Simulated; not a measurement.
# Yb2Ce2Se6, PBE: a self-consistent calculation at fixed positions

Program: an electronic-structure code (development build), plane waves with its own PAW datasets. The cell matches entry 1532899 of the Crystallography Open Database, at 1.035 times its volume per atom.

## Input

Lengths are in Å, energies in eV and positions fractional. Keys for the starting density, mixing and convergence are left out.

```yaml
crystal:
  lattice:
    - [2.03483398, 6.60762189, 0.0]
    - [2.03483398, -6.60762189, 0.0]
    - [0.0, 0.0, -9.99867469]
  atoms:
    - { symbol: Yb, position: [0.0, 0.0, 0.0], spin: 1.0 }
    - { symbol: Yb, position: [0.0, 0.0, 0.5], spin: 1.0 }
    - { symbol: Ce, position: [0.74821, 0.25179, 0.75], spin: 1.0 }
    - { symbol: Ce, position: [0.25179, 0.74821, 0.25], spin: 1.0 }
    - { symbol: Se, position: [0.08601, 0.91399, 0.75] }
    - { symbol: Se, position: [0.91399, 0.08601, 0.25] }
    - { symbol: Se, position: [0.35619, 0.64381, 0.93755] }
    - { symbol: Se, position: [0.64381, 0.35619, 0.43755] }
    - { symbol: Se, position: [0.64381, 0.35619, 0.06245] }
    - { symbol: Se, position: [0.35619, 0.64381, 0.56245] }
kpoints:
  mp_grid: { grid: [5, 5, 2], shift: [0.0, 0.0, 0.5] }
magnetization:
  spin_polarized: true
scf:
  occupations: { method: methfessel_paxton, width: 0.1457 }
hamiltonian:
  pseudopotentials: { kind: paw }
  xc: pbe
basis:
  ecutwfc: 420
```

## Result

- Free energy: -73573.0087 eV per cell, -7357.3009 eV per atom (its zero depends on the PAW datasets)
- Energy extrapolated to zero smearing: -73573.0166 eV per cell
- Valence electrons: 168
- k-points at the start of the run: 25 (the crystal's symmetry wasn't imposed)
- Spin: collinear
- Total spin moment of the cell: about 0.0 μB

Electrons near each atom are the smooth valence density's integral over a sphere (radii in Å: Yb 1.40, Ce 1.40, Se 1.40). The spheres may overlap, only waves up to 11 Å⁻¹ are summed, and the values aren't ionic charges. The spin moments are the program's own, from other spheres that don't overlap.

| Atom | Electrons | Spin moment, μB |
|---|---|---|
| Yb 1 | 22.03 | -0.38 |
| Yb 2 | 22.04 | -0.38 |
| Ce 3 | 9.20 | 0.52 |
| Ce 4 | 9.20 | 0.52 |
| Se 5 | 15.15 | -0.04 |
| Se 6 | 15.15 | -0.04 |
| Se 7 | 15.05 | -0.05 |
| Se 8 | 15.05 | -0.05 |
| Se 9 | 15.05 | -0.05 |
| Se 10 | 15.05 | -0.05 |

Long-wave Fourier components of the smooth valence density, as its integral over the cell times exp(-iG·r), in electrons:

| h k l | d, Å | Re | Im |
|---|---|---|---|
| 1 -1 0 | 6.608 | 24.6 | 0.00 |
| 1 -1 1 | 5.513 | 4.37 | 0.00 |
| 1 -1 -1 | 5.513 | -4.37 | 0.00 |
| 0 0 2 | 4.999 | 36.0 | 0.00 |
| 1 -1 2 | 3.987 | 30.4 | 0.00 |
| 1 -1 -2 | 3.987 | 30.4 | 0.00 |
| 0 1 0 | 3.889 | 27.5 | 0.00 |
| 1 0 0 | 3.889 | 27.5 | 0.00 |
| 0 1 1 | 3.625 | -15.4 | 0.00 |
| 0 1 -1 | 3.625 | 15.4 | 0.00 |
| 1 0 1 | 3.625 | 15.4 | 0.00 |
| 1 0 -1 | 3.625 | -15.4 | 0.00 |
| 2 -2 0 | 3.304 | -9.08 | 0.00 |
| 2 -2 1 | 3.137 | 26.0 | 0.00 |

This state isn't known to be the ground state. An open f shell has many self-consistent states, and a run often ends in a higher one.
